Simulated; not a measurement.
# LaSb2O6, a composed functional: a self-consistent calculation at fixed positions

Program: an electronic-structure code (development build), plane waves with its own PAW datasets. The cell is a known structure type with other elements put in, then strained and with its atoms displaced. It was generated, and needn't be a real material.

## Input

Lengths are in Å, energies in eV and positions fractional. Keys for the starting density, mixing and convergence are left out.

```yaml
crystal:
  lattice:
    - [2.708434, 4.584522, 0.039743]
    - [-2.648055, 4.549662, -0.03829]
    - [0.079417, 0.000854, 5.338592]
  atoms:
    - { symbol: La, position: [0.988596, 0.998186, 0.01716] }
    - { symbol: Sb, position: [0.336004, 0.360181, 0.519798] }
    - { symbol: Sb, position: [0.624016, 0.67984, 0.50416] }
    - { symbol: O, position: [0.366356, 0.651932, 0.31592] }
    - { symbol: O, position: [0.986211, 0.410886, 0.321439] }
    - { symbol: O, position: [0.621944, 0.978963, 0.329727] }
    - { symbol: O, position: [0.013433, 0.64378, 0.685556] }
    - { symbol: O, position: [0.623012, 0.373239, 0.691869] }
    - { symbol: O, position: [0.395757, 0.989641, 0.687731] }
kpoints:
  mp_grid: { grid: [2, 2, 2], shift: [0, 0, 0] }
magnetization:
  spin_polarized: false
scf:
  occupations: { method: methfessel_paxton, width: 0.0103 }
hamiltonian:
  pseudopotentials: { kind: paw }
  xc:
    exchange: pbe
    correlation: pbe
    exx: { coeff: 0.435, omega: 0.292 }
basis:
  ecutwfc: 420
```

## Result

The hybrid ran on the mesh above. Its free energy and density were then corrected to a 4×4×4 mesh, by adding the change that a PBE run showed between the two meshes.

- Free energy: -22641.8528 eV per cell, -2515.7614 eV per atom (its zero depends on the PAW datasets)
- Valence electrons: 77
- k-points at the start of the run: 8
- Spin: not polarised

Electrons near each atom are the smooth valence density's integral over a sphere (radii in Å: La 1.40, Sb 1.40, O 0.95). The spheres may overlap, only waves up to 11 Å⁻¹ are summed, and the values aren't ionic charges.

| Atom | Electrons |
|---|---|
| La 1 | 7.94 |
| Sb 2 | 14.36 |
| Sb 3 | 15.08 |
| O 4 | 6.00 |
| O 5 | 5.81 |
| O 6 | 5.92 |
| O 7 | 5.88 |
| O 8 | 5.97 |
| O 9 | 5.98 |

Long-wave Fourier components of the smooth valence density, as its integral over the cell times exp(-iG·r), in electrons:

| h k l | d, Å | Re | Im |
|---|---|---|---|
| 0 0 1 | 5.337 | -30.3 | 1.44 |
| 1 0 0 | 4.646 | -12.1 | -1.04 |
| 0 1 0 | 4.593 | -9.49 | 4.63 |
| 1 1 0 | 4.567 | -5.97 | 0.97 |
| 1 0 1 | 3.549 | 19.6 | -0.49 |
| 0 1 -1 | 3.526 | 14.5 | -1.66 |
| 1 1 1 | 3.470 | 11.2 | 0.39 |
| 1 1 -1 | 3.470 | 16.0 | -0.12 |
| 1 0 -1 | 3.461 | 17.3 | 3.51 |
| 0 1 1 | 3.439 | 18.0 | -3.21 |
| 1 -1 0 | 2.677 | 4.80 | 3.83 |
| 0 0 2 | 2.668 | 2.09 | -1.96 |
| 2 1 0 | 2.662 | 8.18 | 3.33 |
| 1 2 0 | 2.632 | 6.89 | -2.02 |

This state isn't known to be the ground state.
